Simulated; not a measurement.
# Os2Ga4, PBEsol with spin-orbit coupling: a self-consistent calculation at fixed positions

Program: an electronic-structure code (development build), plane waves with its own PAW datasets. The cell is strained, with displaced atoms. It was generated, and needn't be a real material.

## Input

Lengths are in Å, energies in eV and positions fractional. Keys for the starting density, mixing and convergence are left out.

```yaml
crystal:
  lattice:
    - [0.088516, 4.636954, 0.070021]
    - [0.033576, -2.25387, 4.301573]
    - [4.001441, 2.395433, 0.108351]
  atoms:
    - { symbol: Os, position: [0.98518, 0.980936, 0.99343] }
    - { symbol: Os, position: [0.263687, 0.504022, 0.508023] }
    - { symbol: Ga, position: [0.632082, 0.984955, 0.690368] }
    - { symbol: Ga, position: [0.309547, 0.976519, 0.369009] }
    - { symbol: Ga, position: [0.618567, 0.544524, 0.903588] }
    - { symbol: Ga, position: [0.841016, 0.48011, 0.22705] }
kpoints:
  mp_grid: { grid: [5, 4, 5], shift: [0.0, 0.5, 0.5] }
magnetization:
  noncollinear: true
  spin_orbit: true
scf:
  occupations: { method: gaussian, width: 0.0661 }
hamiltonian:
  pseudopotentials: { kind: paw_fr }
  xc: pbesol
basis:
  ecutwfc: 420
```

## Result

- Free energy: -37531.3659 eV per cell, -6255.2277 eV per atom (its zero depends on the PAW datasets)
- Energy extrapolated to zero smearing: -37531.3659 eV per cell
- Valence electrons: 84
- k-points at the start of the run: 50
- Spin: spinor wavefunctions, with every site's spin moment under 0.01 μB

Electrons near each atom are the smooth valence density's integral over a sphere (radii in Å: Os 1.40, Ga 1.40). The spheres may overlap, only waves up to 11 Å⁻¹ are summed, and the values aren't ionic charges.

| Atom | Electrons |
|---|---|
| Os 1 | 15.27 |
| Os 2 | 15.23 |
| Ga 3 | 12.63 |
| Ga 4 | 12.82 |
| Ga 5 | 13.07 |
| Ga 6 | 12.78 |

Long-wave Fourier components of the smooth valence density, as its integral over the cell times exp(-iG·r), in electrons:

| h k l | d, Å | Re | Im |
|---|---|---|---|
| 0 1 0 | 4.333 | 0.25 | 5.97 |
| 0 0 1 | 3.953 | -0.82 | -1.26 |
| 1 0 1 | 3.743 | 2.82 | 9.70 |
| 1 -1 1 | 3.620 | 2.80 | -2.89 |
| 1 0 0 | 3.591 | -2.56 | 3.50 |
| 1 -1 0 | 3.572 | 2.93 | -2.38 |
| 0 1 1 | 2.974 | -2.20 | 7.29 |
| 0 1 -1 | 2.870 | 2.28 | -4.11 |
| 1 1 1 | 2.405 | -2.02 | -6.81 |
| 1 1 0 | 2.336 | 0.43 | -7.97 |
| 1 -2 0 | 2.321 | -4.55 | -0.36 |
| 2 -1 1 | 2.316 | 2.09 | 3.97 |
| 1 -2 1 | 2.308 | 0.18 | -0.74 |
| 1 0 2 | 2.275 | 11.0 | -18.7 |

This state isn't known to be the ground state.
